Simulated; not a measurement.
# CsSbF6, a composed functional: a self-consistent calculation at fixed positions

Program: an electronic-structure code (development build), plane waves with its own PAW datasets. The cell matches entry 1529843 of the Crystallography Open Database, at 1.026 times its volume per atom.

## Input

Lengths are in Å, energies in eV and positions fractional. Keys for the starting density, mixing and convergence are left out.

```yaml
crystal:
  lattice:
    - [3.986614, 2.301675, 2.777788]
    - [-3.986614, 2.301675, 2.777788]
    - [0.0, -4.603349, 2.777788]
  atoms:
    - { symbol: Cs, position: [0.5, 0.5, 0.5] }
    - { symbol: Sb, position: [0.0, 0.0, 0.0] }
    - { symbol: F, position: [0.1993, 0.2839, 0.9179] }
    - { symbol: F, position: [0.9179, 0.1993, 0.2839] }
    - { symbol: F, position: [0.2839, 0.9179, 0.1993] }
    - { symbol: F, position: [0.8007, 0.7161, 0.0821] }
    - { symbol: F, position: [0.0821, 0.8007, 0.7161] }
    - { symbol: F, position: [0.7161, 0.0821, 0.8007] }
kpoints:
  mp_grid: { grid: [4, 4, 4], shift: [0.0, 0.0, 0.0] }
magnetization:
  spin_polarized: false
scf:
  occupations: { method: fermi_dirac }
  lower_state_search: "off"
hamiltonian:
  pseudopotentials: { kind: paw }
  xc:
    exchange: { pbe: { weight: 1.0, kappa: 1.255, mu: 0.2189 } }
    correlation: pbe
basis:
  ecutwfc: 420
```

## Result

- Free energy: -17030.1890 eV per cell, -2128.7736 eV per atom (its zero depends on the PAW datasets)
- Energy extrapolated to zero smearing: -17030.1890 eV per cell
- Valence electrons: 66
- k-points at the start of the run: 14
- Spin: not polarised

Electrons near each atom are the smooth valence density's integral over a sphere (radii in Å: Cs 1.40, Sb 1.40, F 0.96). The spheres may overlap, only waves up to 11 Å⁻¹ are summed, and the values aren't ionic charges.

| Atom | Electrons |
|---|---|
| Cs 1 | 6.70 |
| Sb 2 | 14.41 |
| F 3 | 6.75 |
| F 4 | 6.75 |
| F 5 | 6.75 |
| F 6 | 6.75 |
| F 7 | 6.75 |
| F 8 | 6.75 |

Long-wave Fourier components of the smooth valence density, as the integral over the cell of the density times exp(-iG·r), in electrons:

| h k l | d, Å | Re | Im |
|---|---|---|---|
| 1 0 0 | 5.317 | 18.5 | 0.00 |
| 0 0 1 | 5.317 | 18.5 | 0.00 |
| 0 1 0 | 5.317 | 18.5 | 0.00 |
| 1 0 -1 | 3.987 | 15.0 | 0.00 |
| 1 -1 0 | 3.987 | 15.0 | 0.00 |
| 0 1 -1 | 3.987 | 15.0 | 0.00 |
| 1 0 1 | 3.567 | 14.3 | 0.00 |
| 0 1 1 | 3.567 | 14.3 | 0.00 |
| 1 1 0 | 3.567 | 14.3 | 0.00 |
| 1 1 -1 | 3.190 | 12.2 | 0.00 |
| 1 -1 1 | 3.190 | 12.2 | 0.00 |
| 1 -1 -1 | 3.190 | 12.2 | 0.00 |
| 1 1 1 | 2.778 | -20.0 | 0.00 |
| 2 0 0 | 2.659 | -2.12 | 0.00 |

This state isn't known to be the ground state.
